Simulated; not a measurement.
# BaY2NiO5, PBE: a self-consistent calculation at fixed positions

Program: an electronic-structure code (development build), plane waves with its own PAW datasets. The cell is strained, with displaced atoms. It was generated, and needn't be a real material.

## Input

Lengths are in Å, energies in eV and positions fractional. Keys for the starting density, mixing and convergence are left out.

```yaml
crystal:
  lattice:
    - [0.021001, 5.724809, 0.0125]
    - [3.751886, 0.01371, 0.006698]
    - [1.876361, 2.856975, -5.617542]
  atoms:
    - { symbol: Ba, position: [0.507362, 0.020434, 0.996369] }
    - { symbol: "Y", position: [0.212597, 0.186551, 0.579072] }
    - { symbol: "Y", position: [0.799163, 0.783577, 0.385859] }
    - { symbol: Ni, position: [0.008269, 0.483199, 0.006908] }
    - { symbol: O, position: [0.367484, 0.66283, 0.699486] }
    - { symbol: O, position: [0.89909, 0.666561, 0.696809] }
    - { symbol: O, position: [0.615459, 0.29693, 0.30415] }
    - { symbol: O, position: [0.097939, 0.323144, 0.300453] }
    - { symbol: O, position: [0.01136, 0.012763, 0.977893] }
kpoints:
  mp_grid: { grid: [4, 5, 3], shift: [0.5, 0.0, 0.0] }
magnetization:
  spin_polarized: false
scf:
  occupations: { method: fermi_dirac }
  lower_state_search: "off"
hamiltonian:
  pseudopotentials: { kind: paw }
  xc: pbe
basis:
  ecutwfc: 420
```

## Result

- Free energy: -22334.7542 eV per cell, -2481.6394 eV per atom (its zero depends on the PAW datasets)
- Energy extrapolated to zero smearing: -22334.6760 eV per cell
- Valence electrons: 80
- k-points at the start of the run: 30
- Spin: not polarised

Electrons near each atom are the smooth valence density's integral over a sphere (radii in Å: Ba 1.40, Y 1.40, Ni 1.38, O 0.95). The spheres may overlap, only waves up to 11 Å⁻¹ are summed, and the values aren't ionic charges.

| Atom | Electrons |
|---|---|
| Ba 1 | 7.38 |
| Y 2 | 9.23 |
| Y 3 | 9.07 |
| Ni 4 | 18.16 |
| O 5 | 5.67 |
| O 6 | 5.64 |
| O 7 | 5.72 |
| O 8 | 5.70 |
| O 9 | 5.79 |

Long-wave Fourier components of the smooth valence density, as its integral over the cell times exp(-iG·r), in electrons:

| h k l | d, Å | Re | Im |
|---|---|---|---|
| 0 0 1 | 5.627 | 7.82 | -1.23 |
| 1 0 0 | 5.112 | 20.5 | -1.43 |
| 1 0 1 | 5.093 | 21.1 | -0.34 |
| 0 1 0 | 3.563 | -10.0 | -2.85 |
| 0 1 1 | 3.555 | -15.6 | -1.43 |
| 1 1 1 | 3.148 | -2.53 | 2.24 |
| 1 0 -1 | 3.144 | 4.81 | 0.20 |
| 1 0 2 | 3.131 | 4.15 | -2.68 |
| 1 -1 0 | 3.127 | -3.57 | 0.65 |
| 2 0 1 | 2.862 | 13.3 | -2.85 |
| 0 0 2 | 2.813 | 9.82 | 0.91 |
| 1 1 0 | 2.754 | -19.5 | -0.20 |
| 1 1 2 | 2.741 | -18.7 | -1.53 |
| 1 -1 1 | 2.734 | -17.9 | 3.54 |

This state isn't known to be the ground state.
